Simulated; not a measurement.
# LaS, r2SCAN +U: a self-consistent calculation at fixed positions

Program: an electronic-structure code (development build), plane waves with its own PAW datasets. The cell is strained, with displaced atoms. It was generated, and needn't be a real material.

## Input

Lengths are in Å, energies in eV and positions fractional. Keys for the starting density, mixing and convergence are left out.

```yaml
crystal:
  lattice:
    - [-0.002172, 3.041033, 3.023698]
    - [2.933298, 0.004252, 3.017274]
    - [2.981764, 3.083076, -0.044214]
  atoms:
    - { symbol: La, position: [0.032353, 0.961907, 0.978438] }
    - { symbol: S, position: [0.57522, 0.444264, 0.552096] }
kpoints:
  mp_grid: { grid: [5, 5, 5], shift: [0.5, 0.5, 0.5] }
magnetization:
  spin_polarized: false
scf:
  occupations: { method: fermi_dirac, width: 0.0323 }
  lower_state_search: "off"
hamiltonian:
  pseudopotentials: { kind: paw }
  xc: r2scan
  hubbard:
    projectors: all-electron-ortho-atomic
    sites: [{ species: La, l: d, u_eff: 2.29 }]
basis:
  ecutwfc: 500
```

## Result

- Free energy: -7173.0502 eV per cell, -3586.5251 eV per atom (its zero depends on the PAW datasets)
- Energy extrapolated to zero smearing: -7173.0484 eV per cell
- Valence electrons: 17
- k-points at the start of the run: 63
- Spin: not polarised

Electrons near each atom are the smooth valence density's integral over a sphere (radii in Å: La 1.40, S 1.32). The spheres may overlap, only waves up to 11 Å⁻¹ are summed, and the values aren't ionic charges.

| Atom | Electrons |
|---|---|
| La 1 | 8.19 |
| S 2 | 5.48 |

Eigenvalues of the Hubbard occupation matrices (for one spin):

- La 1 5d: 0.18 0.19 0.21 0.21 0.21

Long-wave Fourier components of the smooth valence density, as its integral over the cell times exp(-iG·r), in electrons:

| h k l | d, Å | Re | Im |
|---|---|---|---|
| 0 0 1 | 3.538 | 1.79 | 1.82 |
| 1 0 0 | 3.474 | 1.88 | 0.54 |
| 1 1 1 | 3.470 | 1.89 | 2.34 |
| 0 1 0 | 3.462 | 1.66 | 0.02 |
| 1 0 1 | 3.059 | 6.05 | -2.29 |
| 1 1 0 | 3.042 | 6.84 | -0.19 |
| 0 1 1 | 2.958 | 6.23 | 1.47 |
| 0 1 -1 | 2.171 | 2.76 | 0.92 |
| 2 1 1 | 2.144 | 2.48 | -0.94 |
| 1 1 2 | 2.143 | 2.50 | -0.23 |
| 1 0 -1 | 2.139 | 2.78 | -0.75 |
| 1 -1 0 | 2.111 | 2.22 | -1.47 |
| 1 2 1 | 2.103 | 2.58 | 0.58 |
| 1 0 2 | 1.855 | 0.88 | 0.47 |

This state isn't known to be the ground state.
